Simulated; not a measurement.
# I6Rb2Pd, PBE with spin-orbit coupling: a self-consistent calculation at fixed positions

Program: an electronic-structure code (development build), plane waves with its own PAW datasets. The cell is a known structure type with other elements put in, then strained and with its atoms displaced. It was generated, and needn't be a real material.

## Input

Lengths are in Å, energies in eV and positions fractional. Keys for the starting density, mixing and convergence are left out.

```yaml
crystal:
  lattice:
    - [-4.428863, 4.46932, 4.713333]
    - [4.40039, -4.57268, 4.783133]
    - [4.60854, 4.752358, -4.809671]
  atoms:
    - { symbol: I, position: [0.206895, 0.202904, 0.444703] }
    - { symbol: I, position: [0.19052, 0.809112, 0.01627] }
    - { symbol: I, position: [0.803759, 0.817597, 0.594898] }
    - { symbol: I, position: [0.785386, 0.188453, 0.984805] }
    - { symbol: Rb, position: [0.228336, 0.72095, 0.478216] }
    - { symbol: Rb, position: [0.755097, 0.240949, 0.508177] }
    - { symbol: I, position: [0.323351, 0.342471, 0.014931] }
    - { symbol: I, position: [0.64593, 0.641032, 0.997505] }
    - { symbol: Pd, position: [0.974632, 0.99744, 0.994756] }
kpoints:
  mp_grid: { grid: [3, 3, 3], shift: [0.5, 0.5, 0.0] }
magnetization:
  noncollinear: true
  spin_orbit: true
scf:
  occupations: { method: fermi_dirac, width: 0.0397 }
hamiltonian:
  pseudopotentials: { kind: paw_fr }
  xc: pbe
basis:
  ecutwfc: 420
```

## Result

- Free energy: -58612.5413 eV per cell, -6512.5046 eV per atom (its zero depends on the PAW datasets)
- Energy extrapolated to zero smearing: -58612.5390 eV per cell
- Valence electrons: 138
- k-points at the start of the run: 14
- Spin: spinor wavefunctions, with every site's spin moment under 0.01 μB

Electrons near each atom are the smooth valence density's integral over a sphere (radii in Å: I 1.40, Rb 1.40, Pd 1.40). The spheres may overlap, only waves up to 11 Å⁻¹ are summed, and the values aren't ionic charges.

| Atom | Electrons |
|---|---|
| I 1 | 15.05 |
| I 2 | 15.12 |
| I 3 | 15.08 |
| I 4 | 15.19 |
| Rb 5 | 7.43 |
| Rb 6 | 7.43 |
| I 7 | 14.96 |
| I 8 | 14.97 |
| Pd 9 | 17.35 |

Long-wave Fourier components of the smooth valence density, as its integral over the cell times exp(-iG·r), in electrons:

| h k l | d, Å | Re | Im |
|---|---|---|---|
| 0 1 -1 | 6.684 | 11.1 | -1.46 |
| 0 0 1 | 6.570 | 35.1 | 1.96 |
| 1 0 -1 | 6.551 | 18.5 | 1.48 |
| 1 0 0 | 6.544 | 19.3 | 1.42 |
| 0 1 0 | 6.516 | 19.3 | -1.38 |
| 1 -1 0 | 6.317 | 37.8 | 3.94 |
| 1 1 -1 | 4.747 | 44.5 | 1.43 |
| 1 -1 1 | 4.607 | 6.34 | 3.22 |
| 1 -1 -1 | 4.502 | 10.9 | -2.43 |
| 1 1 -2 | 3.883 | 14.0 | -1.53 |
| 0 1 -2 | 3.848 | -5.84 | -4.60 |
| 0 2 -1 | 3.815 | 19.8 | 0.40 |
| 1 1 0 | 3.814 | 19.9 | 6.70 |
| 1 0 -2 | 3.791 | -0.61 | -2.65 |

This state isn't known to be the ground state.
